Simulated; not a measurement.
# H2Se, PBE: a self-consistent calculation at fixed positions

Program: an electronic-structure code (development build), plane waves with its own PAW datasets. The cell is a known structure type with other elements put in, at an estimated volume. It was generated, and needn't be a real material.

## Input

Lengths are in Å, energies in eV and positions fractional. Keys for the starting density, mixing and convergence are left out.

```yaml
crystal:
  lattice:
    - [0.0, 3.030091, 3.030091]
    - [3.030091, 0.0, 3.030091]
    - [3.030091, 3.030091, 0.0]
  atoms:
    - { symbol: H, position: [0.25, 0.25, 0.25] }
    - { symbol: H, position: [0.75, 0.75, 0.75] }
    - { symbol: Se, position: [0.0, 0.0, 0.0] }
kpoints:
  mp_grid: { grid: [5, 5, 5], shift: [0.0, 0.0, 0.0] }
magnetization:
  spin_polarized: false
scf:
  occupations: { method: fermi_dirac, width: 0.0142 }
  lower_state_search: "off"
hamiltonian:
  pseudopotentials: { kind: paw }
  xc: pbe
basis:
  ecutwfc: 420
```

## Result

- Free energy: -5496.5821 eV per cell, -1832.1940 eV per atom (its zero depends on the PAW datasets)
- Energy extrapolated to zero smearing: -5496.5807 eV per cell
- Valence electrons: 18
- k-points at the start of the run: 10
- Spin: not polarised

Electrons near each atom are the smooth valence density's integral over a sphere (radii in Å: H 0.66, Se 1.40). The spheres may overlap, only waves up to 11 Å⁻¹ are summed, and the values aren't ionic charges.

| Atom | Electrons |
|---|---|
| H 1 | 0.39 |
| H 2 | 0.39 |
| Se 3 | 14.48 |

Long-wave Fourier components of the smooth valence density, as its integral over the cell times exp(-iG·r), in electrons:

| h k l | d, Å | Re | Im |
|---|---|---|---|
| 0 0 1 | 3.499 | 11.8 | 0.00 |
| 0 1 0 | 3.499 | 11.8 | 0.00 |
| 1 0 0 | 3.499 | 11.8 | 0.00 |
| 1 1 1 | 3.499 | 11.8 | 0.00 |
| 0 1 1 | 3.030 | 9.73 | 0.00 |
| 1 0 1 | 3.030 | 9.73 | 0.00 |
| 1 1 0 | 3.030 | 9.73 | 0.00 |
| 0 1 -1 | 2.143 | 8.95 | 0.00 |
| 1 0 -1 | 2.143 | 8.95 | 0.00 |
| 1 1 2 | 2.143 | 8.95 | 0.00 |
| 1 2 1 | 2.143 | 8.95 | 0.00 |
| 1 -1 0 | 2.143 | 8.95 | 0.00 |
| 2 1 1 | 2.143 | 8.95 | 0.00 |
| 1 1 -1 | 1.827 | 7.09 | 0.00 |

This state isn't known to be the ground state.
